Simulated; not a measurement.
# Cr2N4H2, r2SCAN +U: a self-consistent calculation at fixed positions

Program: an electronic-structure code (development build), plane waves with its own PAW datasets. The cell is a known structure type with other elements put in, at an estimated volume. It was generated, and needn't be a real material.

## Input

Lengths are in Å, energies in eV and positions fractional. Keys for the starting density, mixing and convergence are left out.

```yaml
crystal:
  lattice:
    - [5.8863716, 0.0, 0.0]
    - [-1.4715929, 2.54887812, 0.0]
    - [-1.4715929, 0.84962637, 4.59043197]
  atoms:
    - { symbol: Cr, position: [0.0, 0.0, 0.0], spin: 3.0 }
    - { symbol: Cr, position: [0.5, 0.0, 0.0], spin: 3.0 }
    - { symbol: "N", position: [0.20255, 0.5949, 0.2153] }
    - { symbol: "N", position: [0.70255, 0.5949, 0.2153] }
    - { symbol: "N", position: [0.29745, 0.4051, 0.7847] }
    - { symbol: "N", position: [0.79745, 0.4051, 0.7847] }
    - { symbol: H, position: [0.25, 0.5, 0.5] }
    - { symbol: H, position: [0.75, 0.5, 0.5] }
kpoints:
  mp_grid: { grid: [4, 7, 4], shift: [0.0, 0.5, 0.5] }
magnetization:
  spin_polarized: true
scf:
  occupations: { method: gaussian, width: 0.0634 }
  lower_state_search: "off"
hamiltonian:
  pseudopotentials: { kind: paw }
  xc: r2scan
  hubbard:
    projectors: all-electron-ortho-atomic
    sites: [{ species: Cr, l: d, u_eff: 2.49 }]
basis:
  ecutwfc: 500
```

## Result

- Free energy: -8332.1037 eV per cell, -1041.5130 eV per atom (its zero depends on the PAW datasets)
- Energy extrapolated to zero smearing: -8332.1011 eV per cell
- Valence electrons: 50
- k-points at the start of the run: 56
- Spin: collinear
- Total spin moment of the cell: about 2.0 μB

Electrons near each atom are the smooth valence density's integral over a sphere (radii in Å: Cr 1.40, N 1.02, H 0.66). The spheres may overlap, only waves up to 11 Å⁻¹ are summed, and the values aren't ionic charges. The spin moments are the program's own, from other spheres that don't overlap.

| Atom | Electrons | Spin moment, μB |
|---|---|---|
| Cr 1 | 14.50 | 2.07 |
| Cr 2 | 14.50 | 2.07 |
| N 3 | 4.94 | -0.40 |
| N 4 | 4.94 | -0.40 |
| N 5 | 4.94 | -0.40 |
| N 6 | 4.94 | -0.40 |
| H 7 | 0.72 | 0.02 |
| H 8 | 0.72 | 0.02 |

Long-wave Fourier components of the smooth valence density, as its integral over the cell times exp(-iG·r), in electrons:

| h k l | d, Å | Re | Im |
|---|---|---|---|
| 0 0 1 | 4.590 | 25.0 | 0.00 |
| 0 1 0 | 2.506 | 5.95 | 0.00 |
| 2 -1 -1 | 2.506 | 5.94 | 0.00 |
| 2 0 0 | 2.506 | 5.94 | 0.00 |
| 0 1 1 | 2.390 | 20.5 | 0.00 |
| 2 -1 0 | 2.390 | 20.5 | 0.00 |
| 2 0 -1 | 2.390 | 20.5 | 0.00 |
| 0 0 2 | 2.295 | 6.62 | 0.00 |
| 0 1 -1 | 2.049 | 7.92 | 0.00 |
| 2 -1 -2 | 2.049 | 7.92 | 0.00 |
| 2 0 1 | 2.049 | 7.92 | 0.00 |
| 0 1 2 | 1.871 | 18.8 | 0.00 |
| 2 -1 1 | 1.871 | 18.8 | 0.00 |
| 2 0 -2 | 1.871 | 18.8 | 0.00 |

This state isn't known to be the ground state.
